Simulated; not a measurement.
# RhS, PBE +U with spin-orbit coupling: a self-consistent calculation at fixed positions

Program: an electronic-structure code (development build), plane waves with its own PAW datasets. The cell is a known structure type with other elements put in, at an estimated volume. It was generated, and needn't be a real material.

## Input

Lengths are in Å, energies in eV and positions fractional. Keys for the starting density, mixing and convergence are left out.

```yaml
crystal:
  lattice:
    - [0.0, 2.603499, 2.603499]
    - [2.603499, 0.0, 2.603499]
    - [2.603499, 2.603499, 0.0]
  atoms:
    - { symbol: Rh, position: [0.0, 0.0, 0.0], spin: 1, spin_axis: [0.70711, 0.70711, 0.0] }
    - { symbol: S, position: [0.5, 0.5, 0.5] }
kpoints:
  mp_grid: { grid: [6, 6, 6], shift: [0.0, 0.0, 0.0] }
magnetization:
  noncollinear: true
  spin_orbit: true
scf:
  occupations: { method: fermi_dirac }
hamiltonian:
  pseudopotentials: { kind: paw_fr }
  xc: pbe
  hubbard:
    projectors: all-electron-ortho-atomic
    sites: [{ species: Rh, l: d, u_eff: 3.57 }]
basis:
  ecutwfc: 420
```

## Result

- Free energy: -7304.7508 eV per cell, -3652.3754 eV per atom (its zero depends on the PAW datasets)
- Energy extrapolated to zero smearing: -7304.7387 eV per cell
- Valence electrons: 23
- k-points at the start of the run: 46
- Spin: spinor wavefunctions
- Total spin moment of the cell: about (0.6, 0.6, 0.0) μB

Electrons near each atom are the smooth valence density's integral over a sphere (radii in Å: Rh 1.40, S 1.32). The spheres may overlap, only waves up to 11 Å⁻¹ are summed, and the values aren't ionic charges. The spin moments are the program's own, under a smooth weight round each atom that overlaps its neighbours', so an atom can show some of a neighbour's spin and they needn't add up to the total.

| Atom | Electrons | Spin moment (x, y, z), μB |
|---|---|---|
| Rh 1 | 15.97 | 0.61, 0.61, 0.00 |
| S 2 | 5.28 | -0.04, -0.04, 0.00 |

Eigenvalues of the Hubbard occupation matrices (spin and orbital together):

- Rh 1 4d: 0.28 0.28 0.81 0.81 0.98 0.99 0.99 0.99 0.99 0.99

Long-wave Fourier components of the smooth valence density, as its integral over the cell times exp(-iG·r), in electrons:

| h k l | d, Å | Re | Im |
|---|---|---|---|
| 0 0 1 | 3.006 | 8.13 | 0.00 |
| 0 1 0 | 3.006 | 8.13 | 0.00 |
| 1 0 0 | 3.006 | 8.13 | 0.00 |
| 1 1 1 | 3.006 | 8.13 | 0.00 |
| 0 1 1 | 2.603 | 11.2 | 0.00 |
| 1 0 1 | 2.603 | 11.2 | 0.00 |
| 1 1 0 | 2.603 | 11.2 | 0.00 |
| 0 1 -1 | 1.841 | 6.39 | 0.00 |
| 1 0 -1 | 1.841 | 6.39 | 0.00 |
| 1 1 2 | 1.841 | 6.39 | 0.00 |
| 1 2 1 | 1.841 | 6.39 | 0.00 |
| 1 -1 0 | 1.841 | 6.39 | 0.00 |
| 2 1 1 | 1.841 | 6.39 | 0.00 |
| 0 1 2 | 1.570 | 4.17 | 0.00 |

This state isn't known to be the ground state.
